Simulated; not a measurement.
# Ge2Ag2Ba, PBE: a self-consistent calculation at fixed positions

Program: an electronic-structure code (development build), plane waves with its own PAW datasets. The cell is strained, with displaced atoms. It was generated, and needn't be a real material.

## Input

Lengths are in Å, energies in eV and positions fractional. Keys for the starting density, mixing and convergence are left out.

```yaml
crystal:
  lattice:
    - [-0.073697, 4.604616, -0.061959]
    - [4.500816, -0.073697, -0.014994]
    - [2.231058, 2.337767, -5.412542]
  atoms:
    - { symbol: Ge, position: [0.39267, 0.351011, 0.254178] }
    - { symbol: Ge, position: [0.649138, 0.609611, 0.755105] }
    - { symbol: Ag, position: [0.703696, 0.204174, 0.502709] }
    - { symbol: Ag, position: [0.218173, 0.738715, 0.483884] }
    - { symbol: Ba, position: [0.000465, 0.973093, 0.994454] }
kpoints:
  mp_grid: { grid: [4, 4, 4], shift: [0.0, 0.0, 0.5] }
magnetization:
  spin_polarized: false
scf:
  occupations: { method: fermi_dirac }
  lower_state_search: "off"
hamiltonian:
  pseudopotentials: { kind: paw }
  xc: pbe
basis:
  ecutwfc: 420
```

## Result

- Free energy: -29721.8096 eV per cell, -5944.3619 eV per atom (its zero depends on the PAW datasets)
- Energy extrapolated to zero smearing: -29721.7723 eV per cell
- Valence electrons: 76
- k-points at the start of the run: 32
- Spin: not polarised

Electrons near each atom are the smooth valence density's integral over a sphere (radii in Å: Ge 1.40, Ag 1.40, Ba 1.40). The spheres may overlap, only waves up to 11 Å⁻¹ are summed, and the values aren't ionic charges.

| Atom | Electrons |
|---|---|
| Ge 1 | 13.02 |
| Ge 2 | 12.99 |
| Ag 3 | 18.19 |
| Ag 4 | 18.24 |
| Ba 5 | 7.40 |

Long-wave Fourier components of the smooth valence density, as its integral over the cell times exp(-iG·r), in electrons:

| h k l | d, Å | Re | Im |
|---|---|---|---|
| 0 0 1 | 5.372 | -26.1 | -1.15 |
| 1 0 1 | 4.272 | -11.1 | 2.69 |
| 1 0 0 | 4.189 | -11.4 | 1.70 |
| 0 1 1 | 4.161 | -12.5 | -0.78 |
| 0 1 0 | 4.139 | -6.83 | -0.41 |
| 1 -1 0 | 3.271 | -3.16 | -7.57 |
| 1 1 1 | 3.166 | 0.23 | -11.8 |
| 1 0 2 | 2.864 | 17.5 | -1.66 |
| 0 1 2 | 2.812 | 15.4 | 1.47 |
| 1 -1 1 | 2.811 | 26.6 | 2.19 |
| 0 1 -1 | 2.792 | 12.2 | 1.88 |
| 1 0 -1 | 2.790 | 18.6 | -0.97 |
| 1 -1 -1 | 2.776 | 26.8 | -0.04 |
| 1 1 2 | 2.756 | 24.3 | 12.1 |

This state isn't known to be the ground state.
